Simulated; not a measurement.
# As6Mn6Yb3, PBE: a self-consistent calculation at fixed positions

Program: an electronic-structure code (development build), plane waves with its own PAW datasets. The cell is a slab in vacuum. It was generated, and needn't be a real material.

## Input

Lengths are in Å, energies in eV and positions fractional. Keys for the starting density, mixing and convergence are left out.

```yaml
crystal:
  lattice:
    - [4.224279, 0.0, 0.0]
    - [0.08784, -7.003784, 0.0]
    - [0.0, 0.0, 22.044614]
  atoms:
    - { symbol: As, position: [0.785467, 0.249564, 0.141648] }
    - { symbol: As, position: [0.327492, 0.235362, 0.311344] }
    - { symbol: As, position: [0.900943, 0.218996, 0.483419] }
    - { symbol: As, position: [0.756394, 0.74216, 0.027795] }
    - { symbol: As, position: [0.309442, 0.722311, 0.200754] }
    - { symbol: As, position: [0.856105, 0.71221, 0.368861] }
    - { symbol: Mn, position: [0.77923, 0.604974, 0.141428] }
    - { symbol: Mn, position: [0.332567, 0.59553, 0.314575] }
    - { symbol: Mn, position: [0.879566, 0.587977, 0.481913] }
    - { symbol: Mn, position: [0.776152, 0.379609, 0.026314] }
    - { symbol: Mn, position: [0.308571, 0.365397, 0.194873] }
    - { symbol: Mn, position: [0.864021, 0.342676, 0.369241] }
    - { symbol: Yb, position: [0.276575, 0.987328, 0.084676] }
    - { symbol: Yb, position: [0.827466, 0.982994, 0.254829] }
    - { symbol: Yb, position: [0.364543, 0.969282, 0.426484] }
kpoints:
  mp_grid: { grid: [4, 3, 1], shift: [0.0, 0.0, 0.0] }
magnetization:
  spin_polarized: false
scf:
  occupations: { method: fermi_dirac }
  lower_state_search: "off"
hamiltonian:
  pseudopotentials: { kind: paw }
  xc: pbe
basis:
  ecutwfc: 420
```

## Result

- Free energy: -93907.7789 eV per cell, -6260.5186 eV per atom (its zero depends on the PAW datasets)
- Energy extrapolated to zero smearing: -93907.0350 eV per cell
- Valence electrons: 252
- k-points at the start of the run: 7
- Spin: not polarised

Electrons near each atom are the smooth valence density's integral over a sphere (radii in Å: As 1.40, Mn 1.40, Yb 1.40). The spheres may overlap, only waves up to 11 Å⁻¹ are summed, and the values aren't ionic charges.

| Atom | Electrons |
|---|---|
| As 1 | 14.16 |
| As 2 | 14.14 |
| As 3 | 13.89 |
| As 4 | 13.91 |
| As 5 | 14.14 |
| As 6 | 14.13 |
| Mn 7 | 14.23 |
| Mn 8 | 14.25 |
| Mn 9 | 13.92 |
| Mn 10 | 13.91 |
| Mn 11 | 14.26 |
| Mn 12 | 14.22 |
| Yb 13 | 21.93 |
| Yb 14 | 21.95 |
| Yb 15 | 21.93 |

Long-wave Fourier components of the smooth valence density, as its integral over the cell times exp(-iG·r), in electrons:

| h k l | d, Å | Re | Im |
|---|---|---|---|
| 0 0 1 | 22.045 | -5.15 | -155 |
| 0 0 2 | 11.022 | 6.19 | -0.28 |
| 0 0 3 | 7.348 | -5.05 | -48.7 |
| 0 1 0 | 7.004 | 1.70 | 0.13 |
| 0 1 1 | 6.675 | -1.74 | 3.67 |
| 0 1 -1 | 6.675 | -2.18 | 9.27 |
| 0 1 2 | 5.911 | 0.64 | 1.59 |
| 0 1 -2 | 5.911 | 2.79 | 0.67 |
| 0 0 4 | 5.511 | 4.40 | 0.21 |
| 0 1 3 | 5.070 | 0.83 | -2.21 |
| 0 1 -3 | 5.070 | -4.41 | 17.5 |
| 0 0 5 | 4.409 | -2.66 | -18.8 |
| 0 1 4 | 4.331 | 2.98 | 0.31 |
| 0 1 -4 | 4.331 | 8.34 | 3.63 |

This state isn't known to be the ground state.
